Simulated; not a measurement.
# YNa3O8, a composed functional: a self-consistent calculation at fixed positions

Program: an electronic-structure code (development build), plane waves with its own PAW datasets. The cell is a known structure type with other elements put in, at an estimated volume. It was generated, and needn't be a real material.

## Input

Lengths are in Å, energies in eV and positions fractional. Keys for the starting density, mixing and convergence are left out.

```yaml
crystal:
  lattice:
    - [0.0, 5.302361, 0.0]
    - [5.302361, 0.0, 0.0]
    - [2.651181, 2.651181, -5.294639]
  atoms:
    - { symbol: "Y", position: [0.0, 0.0, 0.0] }
    - { symbol: Na, position: [0.75, 0.25, 0.5] }
    - { symbol: Na, position: [0.25, 0.75, 0.5] }
    - { symbol: O, position: [0.3489, 0.3489, 0.7748] }
    - { symbol: O, position: [0.3489, 0.8763, 0.7748] }
    - { symbol: O, position: [0.8763, 0.8763, 0.7748] }
    - { symbol: O, position: [0.8763, 0.3489, 0.7748] }
    - { symbol: O, position: [0.6511, 0.1237, 0.2252] }
    - { symbol: O, position: [0.6511, 0.6511, 0.2252] }
    - { symbol: O, position: [0.1237, 0.6511, 0.2252] }
    - { symbol: O, position: [0.1237, 0.1237, 0.2252] }
    - { symbol: Na, position: [0.5, 0.5, 0.0] }
kpoints:
  mp_grid: { grid: [4, 4, 4], shift: [0.0, 0.0, 0.5] }
magnetization:
  spin_polarized: false
scf:
  occupations: { method: fermi_dirac }
  lower_state_search: "off"
hamiltonian:
  pseudopotentials: { kind: paw }
  xc:
    exchange: { pbe: { weight: 1.0, kappa: 0.506, mu: 0.2756 } }
    correlation: { pbe: { weight: 1.0, beta: 0.0707 } }
basis:
  ecutwfc: 420
```

## Result

- Free energy: -12871.5105 eV per cell, -1072.6259 eV per atom (its zero depends on the PAW datasets)
- Energy extrapolated to zero smearing: -12871.2265 eV per cell
- Valence electrons: 86
- k-points at the start of the run: 11
- Spin: not polarised

Electrons near each atom are the smooth valence density's integral over a sphere (radii in Å: Y 1.40, Na 1.40, O 0.95). The spheres may overlap, only waves up to 11 Å⁻¹ are summed, and the values aren't ionic charges.

| Atom | Electrons |
|---|---|
| Y 1 | 9.75 |
| Na 2 | 8.51 |
| Na 3 | 8.51 |
| O 4 | 5.35 |
| O 5 | 5.35 |
| O 6 | 5.35 |
| O 7 | 5.35 |
| O 8 | 5.35 |
| O 9 | 5.35 |
| O 10 | 5.35 |
| O 11 | 5.35 |
| Na 12 | 8.64 |

Long-wave Fourier components of the smooth valence density, as its integral over the cell times exp(-iG·r), in electrons:

| h k l | d, Å | Re | Im |
|---|---|---|---|
| 0 0 1 | 5.295 | 7.13 | 0.00 |
| 0 1 0 | 4.741 | 2.82 | 0.00 |
| 0 1 1 | 4.741 | 2.82 | 0.00 |
| 1 0 1 | 4.741 | 2.82 | 0.00 |
| 1 0 0 | 4.741 | 2.82 | 0.00 |
| 1 1 1 | 3.749 | -0.28 | 0.00 |
| 1 -1 0 | 3.749 | -0.28 | 0.00 |
| 1 1 2 | 3.060 | 25.7 | 0.00 |
| 1 1 0 | 3.060 | 25.7 | 0.00 |
| 1 -1 1 | 3.060 | 25.7 | 0.00 |
| 1 -1 -1 | 3.060 | 25.7 | 0.00 |
| 1 0 2 | 2.938 | -2.86 | 0.00 |
| 0 1 2 | 2.938 | -2.86 | 0.00 |
| 0 1 -1 | 2.938 | -2.86 | 0.00 |

This state isn't known to be the ground state.
